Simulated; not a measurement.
# K4Ag2S8Nb2, r2SCAN: a self-consistent calculation at fixed positions

Program: an electronic-structure code (development build), plane waves with its own PAW datasets. The cell matches entry 4027809 of the Crystallography Open Database, at 0.988 times its volume per atom.

## Input

Lengths are in Å, energies in eV and positions fractional. Keys for the starting density, mixing and convergence are left out.

```yaml
crystal:
  lattice:
    - [0.0, 6.57333705, 11.27590466]
    - [2.94433315, 0.0, 11.27590466]
    - [2.94433315, 6.57333705, 0.0]
  atoms:
    - { symbol: K, position: [0.55557, 0.55557, 0.19443] }
    - { symbol: K, position: [0.19443, 0.19443, 0.55557] }
    - { symbol: K, position: [0.44443, 0.44443, 0.80557] }
    - { symbol: K, position: [0.80557, 0.80557, 0.44443] }
    - { symbol: Ag, position: [0.875, 0.875, 0.875] }
    - { symbol: Ag, position: [0.125, 0.125, 0.125] }
    - { symbol: S, position: [0.24972, 0.8835, 0.7933] }
    - { symbol: S, position: [0.8835, 0.24972, 0.57348] }
    - { symbol: S, position: [0.57348, 0.7933, 0.8835] }
    - { symbol: S, position: [0.7933, 0.57348, 0.24972] }
    - { symbol: S, position: [0.75028, 0.1165, 0.2067] }
    - { symbol: S, position: [0.1165, 0.75028, 0.42652] }
    - { symbol: S, position: [0.42652, 0.2067, 0.1165] }
    - { symbol: S, position: [0.2067, 0.42652, 0.75028] }
    - { symbol: Nb, position: [0.375, 0.375, 0.375] }
    - { symbol: Nb, position: [0.625, 0.625, 0.625] }
kpoints:
  mp_grid: { grid: [4, 4, 4], shift: [0.0, 0.0, 0.0] }
magnetization:
  spin_polarized: false
scf:
  occupations: { method: methfessel_paxton, width: 0.1037 }
  lower_state_search: "off"
hamiltonian:
  pseudopotentials: { kind: paw }
  xc: r2scan
basis:
  ecutwfc: 500
```

## Result

- Free energy: -37770.4451 eV per cell, -2360.6528 eV per atom (its zero depends on the PAW datasets)
- Energy extrapolated to zero smearing: -37770.4451 eV per cell
- Valence electrons: 148
- k-points at the start of the run: 18
- Spin: not polarised

Electrons near each atom are the smooth valence density's integral over a sphere (radii in Å: K 1.40, Ag 1.40, S 1.32, Nb 1.40). The spheres may overlap, only waves up to 11 Å⁻¹ are summed, and the values aren't ionic charges.

| Atom | Electrons |
|---|---|
| K 1 | 7.81 |
| K 2 | 7.81 |
| K 3 | 7.81 |
| K 4 | 7.81 |
| Ag 5 | 18.15 |
| Ag 6 | 18.15 |
| S 7 | 5.42 |
| S 8 | 5.42 |
| S 9 | 5.42 |
| S 10 | 5.42 |
| S 11 | 5.42 |
| S 12 | 5.42 |
| S 13 | 5.42 |
| S 14 | 5.42 |
| Nb 15 | 11.72 |
| Nb 16 | 11.72 |

Long-wave Fourier components of the smooth valence density, as its integral over the cell times exp(-iG·r), in electrons:

| h k l | d, Å | Re | Im |
|---|---|---|---|
| 0 1 -1 | 5.679 | 43.3 | 0.00 |
| 2 1 1 | 5.679 | -43.3 | 0.00 |
| 2 2 0 | 5.638 | -53.2 | 0.00 |
| 0 0 1 | 5.228 | 1.54 | 0.00 |
| 0 1 0 | 5.228 | 1.54 | 0.00 |
| 1 0 0 | 5.228 | 1.54 | 0.00 |
| 1 1 1 | 5.228 | -1.54 | 0.00 |
| 1 1 -1 | 4.372 | 12.2 | 0.00 |
| 1 2 0 | 4.372 | -12.2 | 0.00 |
| 2 1 0 | 4.372 | -12.2 | 0.00 |
| 2 2 1 | 4.372 | -12.2 | 0.00 |
| 1 0 2 | 3.474 | 2.64 | 0.00 |
| 1 -1 1 | 3.474 | -2.64 | 0.00 |
| 2 0 1 | 3.474 | 2.64 | 0.00 |

This state isn't known to be the ground state.
